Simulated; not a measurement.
# Cu2O4Al2, HSE06: a self-consistent calculation at fixed positions

Program: an electronic-structure code (development build), plane waves with its own PAW datasets. The cell is a known structure type with other elements put in, then strained and with its atoms displaced. It was generated, and needn't be a real material.

## Input

Lengths are in Å, energies in eV and positions fractional. Keys for the starting density, mixing and convergence are left out.

```yaml
crystal:
  lattice:
    - [1.491443, 2.624152, -0.035262]
    - [-1.533714, 2.648558, -0.013015]
    - [-0.084532, -0.105908, 11.296274]
  atoms:
    - { symbol: Cu, position: [0.353822, 0.340737, 0.24618] }
    - { symbol: Cu, position: [0.746716, 0.606399, 0.73391] }
    - { symbol: O, position: [0.321925, 0.338865, 0.095187] }
    - { symbol: O, position: [0.614688, 0.644478, 0.573184] }
    - { symbol: O, position: [0.28637, 0.368593, 0.418428] }
    - { symbol: O, position: [0.690872, 0.661043, 0.915022] }
    - { symbol: Al, position: [0.018174, 0.062665, 0.00146] }
    - { symbol: Al, position: [0.0178, 0.935804, 0.508117] }
kpoints:
  mp_grid: { grid: [5, 5, 1], shift: [0, 0, 0] }
magnetization:
  spin_polarized: false
scf:
  occupations: { method: fermi_dirac, width: 0.0151 }
hamiltonian:
  pseudopotentials: { kind: paw }
  xc: hse06
basis:
  ecutwfc: 420
```

## Result

The hybrid ran on the mesh above. Its free energy and density were then corrected to a 7×7×2 mesh, by adding the change that a PBE run showed between the two meshes.

- Free energy: -16598.0250 eV per cell, -2074.7531 eV per atom (its zero depends on the PAW datasets)
- Valence electrons: 68
- k-points at the start of the run: 13
- Spin: not polarised

Electrons near each atom are the smooth valence density's integral over a sphere (radii in Å: Cu 1.40, O 0.95, Al 1.40). The spheres may overlap, only waves up to 11 Å⁻¹ are summed, and the values aren't ionic charges.

| Atom | Electrons |
|---|---|
| Cu 1 | 19.18 |
| Cu 2 | 18.70 |
| O 3 | 5.87 |
| O 4 | 5.92 |
| O 5 | 5.81 |
| O 6 | 5.77 |
| Al 7 | 3.02 |
| Al 8 | 3.73 |

Long-wave Fourier components of the smooth valence density, as the integral over the cell of the density times exp(-iG·r), in electrons:

| h k l | d, Å | Re | Im |
|---|---|---|---|
| 0 0 1 | 11.294 | -1.91 | -0.65 |
| 0 0 2 | 5.647 | -19.9 | -4.43 |
| 0 0 3 | 3.765 | 1.17 | 0.78 |
| 0 0 4 | 2.824 | 19.3 | 7.35 |
| 0 1 0 | 2.642 | -27.6 | -2.78 |
| 1 1 0 | 2.636 | -19.8 | 1.34 |
| 1 0 0 | 2.605 | -15.5 | 1.56 |
| 1 1 -1 | 2.578 | -31.4 | 4.48 |
| 0 1 1 | 2.575 | -24.3 | -4.38 |
| 0 1 -1 | 2.571 | 28.1 | 1.43 |
| 1 1 1 | 2.556 | 29.3 | -0.48 |
| 1 0 -1 | 2.551 | 31.7 | -7.50 |
| 1 0 1 | 2.526 | -30.2 | 6.82 |
| 1 1 -2 | 2.406 | 10.7 | -3.07 |

This state isn't known to be the ground state.
